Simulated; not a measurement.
# Nd2Bi2, PBE: a self-consistent calculation at fixed positions

Program: an electronic-structure code (development build), plane waves with its own PAW datasets. The cell is disordered. It was generated, and needn't be a real material.

## Input

Lengths are in Å, energies in eV and positions fractional. Keys for the starting density, mixing and convergence are left out.

```yaml
crystal:
  lattice:
    - [4.660859, -0.235335, 0.289499]
    - [0.419641, 4.913338, 0.412397]
    - [-2.025485, 1.268683, 6.475118]
  atoms:
    - { symbol: Nd, position: [0.001768, 0.396408, 0.034066] }
    - { symbol: Nd, position: [0.873975, 0.148391, 0.553369] }
    - { symbol: Bi, position: [0.463952, 0.809429, 0.240009] }
    - { symbol: Bi, position: [0.370924, 0.590443, 0.665904] }
kpoints:
  mp_grid: { grid: [4, 4, 3], shift: [0.5, 0.5, 0.5] }
magnetization:
  spin_polarized: false
scf:
  occupations: { method: fermi_dirac }
  lower_state_search: "off"
hamiltonian:
  pseudopotentials: { kind: paw }
  xc: pbe
basis:
  ecutwfc: 420
```

## Result

- Free energy: -39453.5679 eV per cell, -9863.3920 eV per atom (its zero depends on the PAW datasets)
- Energy extrapolated to zero smearing: -39452.8675 eV per cell
- Valence electrons: 58
- k-points at the start of the run: 24
- Spin: not polarised

Electrons near each atom are the smooth valence density's integral over a sphere (radii in Å: Nd 1.40, Bi 1.40). The spheres may overlap, only waves up to 11 Å⁻¹ are summed, and the values aren't ionic charges.

| Atom | Electrons |
|---|---|
| Nd 1 | 11.48 |
| Nd 2 | 11.48 |
| Bi 3 | 12.89 |
| Bi 4 | 12.95 |

Long-wave Fourier components of the smooth valence density, as its integral over the cell times exp(-iG·r), in electrons:

| h k l | d, Å | Re | Im |
|---|---|---|---|
| 0 0 1 | 6.476 | -5.30 | -0.38 |
| 0 1 0 | 4.783 | -7.44 | 2.77 |
| 1 0 0 | 4.511 | -2.14 | -3.81 |
| 0 1 1 | 4.420 | -1.37 | -9.27 |
| 1 0 -1 | 4.258 | 3.75 | -6.74 |
| 1 1 0 | 3.465 | 8.95 | -12.4 |
| 0 1 -1 | 3.452 | -11.4 | 6.56 |
| 1 0 1 | 3.318 | 6.55 | 1.41 |
| 1 -1 -1 | 3.296 | -4.09 | -13.4 |
| 0 0 2 | 3.238 | -0.69 | -16.0 |
| 1 -1 0 | 3.125 | -9.60 | 25.8 |
| 1 1 -1 | 3.076 | -5.45 | -15.9 |
| 0 1 2 | 3.066 | -1.59 | -12.2 |
| 1 1 1 | 3.034 | -25.3 | 6.60 |

This state isn't known to be the ground state.
